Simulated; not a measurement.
# SrN2C, a composed functional: a self-consistent calculation at fixed positions

Program: an electronic-structure code (development build), plane waves with its own PAW datasets. The cell is disordered. It was generated, and needn't be a real material.

## Input

Lengths are in Å, energies in eV and positions fractional. Keys for the starting density, mixing and convergence are left out.

```yaml
crystal:
  lattice:
    - [4.174336, 0.490637, -0.111394]
    - [-0.020239, 5.017423, -0.80987]
    - [0.133789, -0.067577, 3.567618]
  atoms:
    - { symbol: Sr, position: [0.478449, 0.064449, 0.835004] }
    - { symbol: "N", position: [0.039857, 0.456804, 0.549203] }
    - { symbol: "N", position: [0.129341, 0.751185, 0.257766] }
    - { symbol: C, position: [0.621439, 0.593625, 0.215225] }
kpoints:
  mp_grid: { grid: [4, 4, 5], shift: [0.5, 0.0, 0.5] }
magnetization:
  spin_polarized: false
scf:
  occupations: { method: fermi_dirac }
  lower_state_search: "off"
hamiltonian:
  pseudopotentials: { kind: paw }
  xc: { exchange: r2scan, correlation: pbe }
basis:
  ecutwfc: 500
```

## Result

- Free energy: -4565.8938 eV per cell, -1141.4734 eV per atom (its zero depends on the PAW datasets)
- Energy extrapolated to zero smearing: -4565.8483 eV per cell
- Valence electrons: 24
- k-points at the start of the run: 40
- Spin: not polarised

Electrons near each atom are the smooth valence density's integral over a sphere (radii in Å: Sr 1.40, N 1.02, C 1.06). The spheres may overlap, only waves up to 11 Å⁻¹ are summed, and the values aren't ionic charges.

| Atom | Electrons |
|---|---|
| Sr 1 | 7.93 |
| N 2 | 4.25 |
| N 3 | 4.32 |
| C 4 | 3.04 |

Long-wave Fourier components of the smooth valence density, as the integral over the cell of the density times exp(-iG·r), in electrons:

| h k l | d, Å | Re | Im |
|---|---|---|---|
| 0 1 0 | 4.966 | -0.47 | 2.25 |
| 1 0 0 | 4.175 | -1.56 | -2.81 |
| 0 0 1 | 3.512 | -0.34 | -0.41 |
| 1 1 0 | 3.401 | -5.45 | 1.31 |
| 0 1 -1 | 3.147 | -1.67 | -4.51 |
| 1 -1 0 | 3.023 | -7.01 | -3.48 |
| 1 0 1 | 2.728 | -5.42 | -2.44 |
| 0 1 1 | 2.651 | 9.31 | 3.66 |
| 1 0 -1 | 2.649 | -4.94 | 4.06 |
| 1 1 -1 | 2.574 | 1.47 | 6.71 |
| 0 2 0 | 2.483 | 2.62 | -2.31 |
| 1 -1 1 | 2.456 | 0.11 | -5.19 |
| 1 1 1 | 2.330 | 0.18 | -5.40 |
| 1 2 0 | 2.255 | -1.29 | 5.56 |

This state isn't known to be the ground state.
